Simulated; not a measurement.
# B2Ir3ErSm2Tl2, PBE: a self-consistent calculation at fixed positions

Program: an electronic-structure code (development build), plane waves with its own PAW datasets. The cell is a stack of two films. It was generated, and needn't be a real material.

## Input

Lengths are in Å, energies in eV and positions fractional. Keys for the starting density, mixing and convergence are left out.

```yaml
crystal:
  lattice:
    - [5.56805, -0.143617, 0.009102]
    - [0.124891, -3.658143, -0.033858]
    - [0.017866, 0.103775, 10.947]
  atoms:
    - { symbol: B, position: [0.254392, 0.018759, 0.334136] }
    - { symbol: B, position: [0.280948, 0.021376, 0.102248] }
    - { symbol: Ir, position: [0.963792, 0.517172, 0.015855] }
    - { symbol: Ir, position: [0.534174, 0.529729, 0.025816] }
    - { symbol: Ir, position: [0.284865, 0.530062, 0.212989] }
    - { symbol: Er, position: [0.747283, 0.985859, 0.223111] }
    - { symbol: Sm, position: [0.972589, 0.193696, 0.525985] }
    - { symbol: Sm, position: [0.473885, 0.228269, 0.803256] }
    - { symbol: Tl, position: [0.492604, 0.702268, 0.526639] }
    - { symbol: Tl, position: [0.970427, 0.701318, 0.828982] }
kpoints:
  mp_grid: { grid: [3, 5, 2], shift: [0.5, 0.5, 0.0] }
magnetization:
  spin_polarized: false
scf:
  occupations: { method: fermi_dirac }
  lower_state_search: "off"
hamiltonian:
  pseudopotentials: { kind: paw }
  xc: pbe
basis:
  ecutwfc: 420
```

## Result

- Free energy: -87569.4699 eV per cell, -8756.9470 eV per atom (its zero depends on the PAW datasets)
- Energy extrapolated to zero smearing: -87568.3489 eV per cell
- Valence electrons: 137
- k-points at the start of the run: 16
- Spin: not polarised

Electrons near each atom are the smooth valence density's integral over a sphere (radii in Å: B 1.15, Ir 1.40, Er 1.40, Sm 1.40, Tl 1.40). The spheres may overlap, only waves up to 11 Å⁻¹ are summed, and the values aren't ionic charges.

| Atom | Electrons |
|---|---|
| B 1 | 2.53 |
| B 2 | 2.65 |
| Ir 3 | 16.33 |
| Ir 4 | 16.16 |
| Ir 5 | 16.21 |
| Er 6 | 19.96 |
| Sm 7 | 13.69 |
| Sm 8 | 13.76 |
| Tl 9 | 11.34 |
| Tl 10 | 11.82 |

Long-wave Fourier components of the smooth valence density, as its integral over the cell times exp(-iG·r), in electrons:

| h k l | d, Å | Re | Im |
|---|---|---|---|
| 0 0 1 | 10.945 | 24.2 | -15.5 |
| 1 0 0 | 5.560 | -4.23 | 8.11 |
| 0 0 2 | 5.473 | 2.88 | -11.1 |
| 1 0 1 | 4.965 | 0.24 | 6.03 |
| 1 0 -1 | 4.949 | -4.72 | 2.18 |
| 1 0 2 | 3.908 | 10.1 | 5.53 |
| 1 0 -2 | 3.892 | 6.43 | -0.76 |
| 0 1 0 | 3.653 | -15.1 | 2.93 |
| 0 0 3 | 3.648 | -25.8 | 15.3 |
| 0 1 -1 | 3.485 | -29.7 | 10.8 |
| 0 1 1 | 3.446 | -16.8 | 0.89 |
| 1 1 0 | 3.141 | 2.03 | 16.8 |
| 0 1 -2 | 3.065 | -24.9 | -1.70 |
| 1 0 3 | 3.056 | -4.77 | 5.90 |

This state isn't known to be the ground state.
